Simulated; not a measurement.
# HO, LDA: a self-consistent calculation at fixed positions

Program: an electronic-structure code (development build), plane waves with its own PAW datasets. The cell is a known structure type with other elements put in, then strained and with its atoms displaced. It was generated, and needn't be a real material.

## Input

Lengths are in Å, energies in eV and positions fractional. Keys for the starting density, mixing and convergence are left out.

```yaml
crystal:
  lattice:
    - [-0.032494, 1.917697, 1.894565]
    - [1.918366, -0.03934, 1.901412]
    - [1.896257, 1.902434, -0.017231]
  atoms:
    - { symbol: H, position: [0.006324, 0.976553, 0.118576] }
    - { symbol: O, position: [0.515655, 0.513286, 0.536921] }
kpoints:
  mp_grid: { grid: [8, 8, 8], shift: [0.0, 0.5, 0.0] }
magnetization:
  spin_polarized: false
scf:
  occupations: { method: fermi_dirac }
  lower_state_search: "off"
hamiltonian:
  pseudopotentials: { kind: paw }
  xc: lda
basis:
  ecutwfc: 420
```

## Result

- Free energy: -565.9921 eV per cell, -282.9960 eV per atom (its zero depends on the PAW datasets)
- Energy extrapolated to zero smearing: -565.9565 eV per cell
- Valence electrons: 7
- k-points at the start of the run: 256
- Spin: not polarised

Electrons near each atom are the smooth valence density's integral over a sphere (radii in Å: H 0.66, O 0.95). The spheres may overlap, only waves up to 11 Å⁻¹ are summed, and the values aren't ionic charges.

| Atom | Electrons |
|---|---|
| H 1 | 0.32 |
| O 2 | 5.22 |

Long-wave Fourier components of the smooth valence density, as its integral over the cell times exp(-iG·r), in electrons:

| h k l | d, Å | Re | Im |
|---|---|---|---|
| 0 1 0 | 2.243 | -3.02 | 0.33 |
| 1 0 0 | 2.232 | -3.00 | 0.32 |
| 0 0 1 | 2.209 | -2.98 | 0.55 |
| 1 1 1 | 2.183 | -2.74 | 1.13 |
| 1 0 1 | 1.929 | 2.68 | -1.03 |
| 0 1 1 | 1.923 | 2.72 | -0.95 |
| 1 1 0 | 1.907 | 2.80 | -0.45 |
| 1 -1 0 | 1.382 | 1.50 | -0.04 |
| 0 1 -1 | 1.365 | 1.41 | 0.28 |
| 1 0 -1 | 1.358 | 1.41 | 0.24 |
| 1 2 1 | 1.350 | 1.26 | -0.68 |
| 2 1 1 | 1.347 | 1.23 | -0.71 |
| 1 1 2 | 1.343 | 1.07 | -0.89 |
| 1 -1 1 | 1.174 | -0.85 | 0.19 |

This state isn't known to be the ground state.
